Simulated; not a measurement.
# Fe4S4, PBE: a self-consistent calculation at fixed positions

Program: an electronic-structure code (development build), plane waves with its own PAW datasets. The cell is disordered. It was generated, and needn't be a real material.

## Input

Lengths are in Å, energies in eV and positions fractional. Keys for the starting density, mixing and convergence are left out.

```yaml
crystal:
  lattice:
    - [4.713471, 0.06502, 0.424757]
    - [-0.014648, 5.74988, 0.802386]
    - [-0.719974, 0.436742, 4.960055]
  atoms:
    - { symbol: Fe, position: [0.529047, 0.91509, 0.977312] }
    - { symbol: Fe, position: [0.944478, 0.369446, 0.425322] }
    - { symbol: Fe, position: [0.319209, 0.724495, 0.497487] }
    - { symbol: Fe, position: [0.786013, 0.489606, 0.876455] }
    - { symbol: S, position: [0.462137, 0.17773, 0.491012] }
    - { symbol: S, position: [0.124394, 0.142799, 0.096218] }
    - { symbol: S, position: [0.338704, 0.504281, 0.114497] }
    - { symbol: S, position: [0.003834, 0.899551, 0.791816] }
kpoints:
  mp_grid: { grid: [4, 3, 4], shift: [0.0, 0.0, 0.0] }
magnetization:
  spin_polarized: false
scf:
  occupations: { method: gaussian, width: 0.0548 }
  lower_state_search: "off"
hamiltonian:
  pseudopotentials: { kind: paw }
  xc: pbe
basis:
  ecutwfc: 420
```

## Result

- Free energy: -21521.9155 eV per cell, -2690.2394 eV per atom (its zero depends on the PAW datasets)
- Energy extrapolated to zero smearing: -21521.9008 eV per cell
- Valence electrons: 88
- k-points at the start of the run: 26
- Spin: not polarised

Electrons near each atom are the smooth valence density's integral over a sphere (radii in Å: Fe 1.40, S 1.32). The spheres may overlap, only waves up to 11 Å⁻¹ are summed, and the values aren't ionic charges.

| Atom | Electrons |
|---|---|
| Fe 1 | 15.35 |
| Fe 2 | 15.31 |
| Fe 3 | 15.17 |
| Fe 4 | 15.28 |
| S 5 | 5.22 |
| S 6 | 5.35 |
| S 7 | 5.34 |
| S 8 | 5.25 |

Long-wave Fourier components of the smooth valence density, as the integral over the cell of the density times exp(-iG·r), in electrons:

| h k l | d, Å | Re | Im |
|---|---|---|---|
| 0 1 0 | 5.656 | -9.96 | 5.07 |
| 0 0 1 | 4.896 | 0.92 | 3.88 |
| 1 0 0 | 4.723 | -2.39 | 0.51 |
| 0 1 1 | 4.197 | 1.67 | 3.82 |
| 1 1 0 | 3.692 | -4.59 | -27.8 |
| 1 -1 0 | 3.562 | -27.5 | 6.86 |
| 1 0 -1 | 3.505 | -0.68 | 16.9 |
| 0 1 -1 | 3.349 | 16.7 | 2.82 |
| 1 0 1 | 3.302 | -20.2 | 12.7 |
| 1 -1 -1 | 3.176 | -0.17 | -8.38 |
| 1 1 1 | 3.100 | -13.8 | -1.36 |
| 0 2 0 | 2.828 | 6.03 | 16.6 |
| 1 1 -1 | 2.816 | -17.9 | -1.56 |
| 0 2 1 | 2.728 | 25.4 | 12.9 |

This state isn't known to be the ground state. Spin polarisation was switched off, and a magnetic state may lie much lower.
